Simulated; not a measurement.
# Se, PBE: a self-consistent calculation at fixed positions

Program: an electronic-structure code (development build), plane waves with its own PAW datasets. The system is an isolated atom, molecule or cluster in a periodic box.

## Input

Lengths are in Å, energies in eV and positions fractional. Keys for the starting density, mixing and convergence are left out.

```yaml
crystal:
  lattice:
    - [8.871041, 0.0, 0.0]
    - [0.0, 8.362667, 0.0]
    - [0.0, 0.0, 6.823736]
  atoms:
    - { symbol: Se, position: [0.170119, 0.489451, 0.330269] }
kpoints:
  mp_grid: { grid: [1, 1, 1], shift: [0.0, 0.0, 0.0] }
magnetization:
  spin_polarized: false
scf:
  occupations: { method: fermi_dirac }
  lower_state_search: "off"
hamiltonian:
  pseudopotentials: { kind: paw }
  xc: pbe
basis:
  ecutwfc: 420
```

## Result

- Free energy: -5465.9465 eV per cell, -5465.9465 eV per atom (its zero depends on the PAW datasets)
- Energy extrapolated to zero smearing: -5465.7556 eV per cell
- Valence electrons: 16
- k-points at the start of the run: 1
- Spin: not polarised

Electrons near each atom are the smooth valence density's integral over a sphere (radii in Å: Se 1.40). The spheres may overlap, only waves up to 11 Å⁻¹ are summed, and the values aren't ionic charges.

| Atom | Electrons |
|---|---|
| Se 1 | 14.46 |

Long-wave Fourier components of the smooth valence density, as its integral over the cell times exp(-iG·r), in electrons:

| h k l | d, Å | Re | Im |
|---|---|---|---|
| 1 0 0 | 8.871 | 7.28 | -13.3 |
| 0 1 0 | 8.363 | -15.0 | -1.00 |
| 0 0 1 | 6.824 | -7.05 | -12.8 |
| 1 1 0 | 6.085 | -7.68 | 12.0 |
| 1 -1 0 | 6.085 | -6.02 | 12.9 |
| 1 0 1 | 5.409 | -13.9 | 0.03 |
| 1 0 -1 | 5.409 | 7.43 | 11.7 |
| 0 1 1 | 5.287 | 5.85 | 12.5 |
| 0 1 -1 | 5.287 | 7.45 | -11.6 |
| 1 1 1 | 4.542 | 13.1 | 0.84 |
| 1 1 -1 | 4.542 | -6.29 | -11.6 |
| 1 -1 1 | 4.542 | 13.1 | -0.90 |
| 1 -1 -1 | 4.542 | -7.77 | -10.6 |
| 2 0 0 | 4.436 | -7.01 | -11.0 |

This state isn't known to be the ground state.
